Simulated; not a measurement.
# Ni4H2, r2SCAN: a self-consistent calculation at fixed positions

Program: an electronic-structure code (development build), plane waves with its own PAW datasets. The cell is strained, with displaced atoms. It was generated, and needn't be a real material.

## Input

Lengths are in Å, energies in eV and positions fractional. Keys for the starting density, mixing and convergence are left out.

```yaml
crystal:
  lattice:
    - [4.092611, 2.235352, 0.008156]
    - [-1.427286, 2.344613, -0.069348]
    - [0.063165, -0.094053, 4.417986]
  atoms:
    - { symbol: Ni, position: [0.166861, 0.522428, 0.258256] }
    - { symbol: Ni, position: [0.617123, 0.970607, 0.209129] }
    - { symbol: Ni, position: [0.354271, 0.965095, 0.760758] }
    - { symbol: Ni, position: [0.798498, 0.488144, 0.782004] }
    - { symbol: H, position: [0.997051, 0.995906, 0.035862] }
    - { symbol: H, position: [0.456214, 0.48104, 0.012166] }
kpoints:
  mp_grid: { grid: [4, 7, 4], shift: [0.5, 0.0, 0.5] }
magnetization:
  spin_polarized: false
scf:
  occupations: { method: gaussian, width: 0.2783 }
  lower_state_search: "off"
hamiltonian:
  pseudopotentials: { kind: paw }
  xc: r2scan
basis:
  ecutwfc: 500
```

## Result

- Free energy: -23411.2835 eV per cell, -3901.8806 eV per atom (its zero depends on the PAW datasets)
- Energy extrapolated to zero smearing: -23411.1256 eV per cell
- Valence electrons: 74
- k-points at the start of the run: 56
- Spin: not polarised

Electrons near each atom are the smooth valence density's integral over a sphere (radii in Å: Ni 1.38, H 0.66). The spheres may overlap, only waves up to 11 Å⁻¹ are summed, and the values aren't ionic charges.

| Atom | Electrons |
|---|---|
| Ni 1 | 17.63 |
| Ni 2 | 17.80 |
| Ni 3 | 17.68 |
| Ni 4 | 17.57 |
| H 5 | 0.64 |
| H 6 | 0.73 |

Long-wave Fourier components of the smooth valence density, as its integral over the cell times exp(-iG·r), in electrons:

| h k l | d, Å | Re | Im |
|---|---|---|---|
| 1 0 0 | 4.658 | -8.75 | -0.75 |
| 0 0 1 | 4.414 | 8.88 | -0.06 |
| 1 0 1 | 3.207 | -7.84 | 3.35 |
| 1 0 -1 | 3.201 | 2.36 | 6.24 |
| 0 1 0 | 2.739 | -0.35 | 6.05 |
| 1 -1 0 | 2.411 | -27.4 | 0.25 |
| 0 1 -1 | 2.382 | -0.09 | 0.09 |
| 2 0 0 | 2.329 | -16.5 | -3.51 |
| 1 1 0 | 2.314 | -21.0 | -4.82 |
| 0 1 1 | 2.276 | 3.96 | 0.76 |
| 0 0 2 | 2.207 | -41.8 | 1.27 |
| 1 -1 1 | 2.158 | 32.7 | -0.02 |
| 1 1 -1 | 2.086 | -37.9 | -7.52 |
| 1 -1 -1 | 2.076 | -35.5 | -1.31 |

This state isn't known to be the ground state.
